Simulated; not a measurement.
# Ga8La4, r2SCAN with spin-orbit coupling: a self-consistent calculation at fixed positions

Program: an electronic-structure code (development build), plane waves with its own PAW datasets. The cell is a known structure type with other elements put in, at an estimated volume. It was generated, and needn't be a real material.

## Input

Lengths are in Å, energies in eV and positions fractional. Keys for the starting density, mixing and convergence are left out.

```yaml
crystal:
  lattice:
    - [7.16618, 0.0, 0.0]
    - [0.0, 7.251715, 0.0]
    - [-3.480272, 0.0, 6.372686]
  atoms:
    - { symbol: Ga, position: [0.453, 0.402, 0.256] }
    - { symbol: Ga, position: [0.547, 0.902, 0.244] }
    - { symbol: Ga, position: [0.547, 0.598, 0.744] }
    - { symbol: Ga, position: [0.453, 0.098, 0.756] }
    - { symbol: La, position: [0.238, 0.1286, 0.9848] }
    - { symbol: La, position: [0.762, 0.6286, 0.5152] }
    - { symbol: La, position: [0.762, 0.8714, 0.0152] }
    - { symbol: La, position: [0.238, 0.3714, 0.4848] }
    - { symbol: Ga, position: [0.994, 0.165, 0.172] }
    - { symbol: Ga, position: [0.006, 0.665, 0.328] }
    - { symbol: Ga, position: [0.006, 0.835, 0.828] }
    - { symbol: Ga, position: [0.994, 0.335, 0.672] }
kpoints:
  mp_grid: { grid: [3, 3, 3], shift: [0.5, 0.0, 0.0] }
magnetization:
  noncollinear: true
  spin_orbit: true
scf:
  occupations: { method: fermi_dirac, width: 0.0147 }
hamiltonian:
  pseudopotentials: { kind: paw_fr }
  xc: r2scan
basis:
  ecutwfc: 500
```

## Result

- Free energy: -55291.3780 eV per cell, -4607.6148 eV per atom (its zero depends on the PAW datasets)
- Energy extrapolated to zero smearing: -55291.3730 eV per cell
- Valence electrons: 148
- k-points at the start of the run: 10
- Spin: spinor wavefunctions, with every site's spin moment under 0.01 μB

Electrons near each atom are the smooth valence density's integral over a sphere (radii in Å: Ga 1.40, La 1.40). The spheres may overlap, only waves up to 11 Å⁻¹ are summed, and the values aren't ionic charges.

| Atom | Electrons |
|---|---|
| Ga 1 | 12.03 |
| Ga 2 | 12.03 |
| Ga 3 | 12.03 |
| Ga 4 | 12.03 |
| La 5 | 8.69 |
| La 6 | 8.69 |
| La 7 | 8.69 |
| La 8 | 8.69 |
| Ga 9 | 12.16 |
| Ga 10 | 12.16 |
| Ga 11 | 12.16 |
| Ga 12 | 12.16 |

Long-wave Fourier components of the smooth valence density, as its integral over the cell times exp(-iG·r), in electrons:

| h k l | d, Å | Re | Im |
|---|---|---|---|
| 1 0 0 | 6.289 | 4.67 | 0.00 |
| 0 1 1 | 4.787 | 31.6 | 0.00 |
| 0 1 -1 | 4.787 | 31.6 | 0.00 |
| 1 1 0 | 4.751 | -26.4 | 0.00 |
| 1 -1 0 | 4.751 | 26.4 | 0.00 |
| 1 1 -1 | 4.714 | -2.34 | 0.00 |
| 1 -1 -1 | 4.714 | -2.34 | 0.00 |
| 1 0 -2 | 3.629 | 11.3 | 0.00 |
| 0 2 0 | 3.626 | -6.86 | 0.00 |
| 1 1 1 | 3.282 | 19.8 | 0.00 |
| 1 -1 1 | 3.282 | 19.8 | 0.00 |
| 1 1 -2 | 3.245 | 21.3 | 0.00 |
| 1 -1 -2 | 3.245 | -21.3 | 0.00 |
| 2 1 -1 | 3.212 | 13.6 | 0.00 |

This state isn't known to be the ground state.
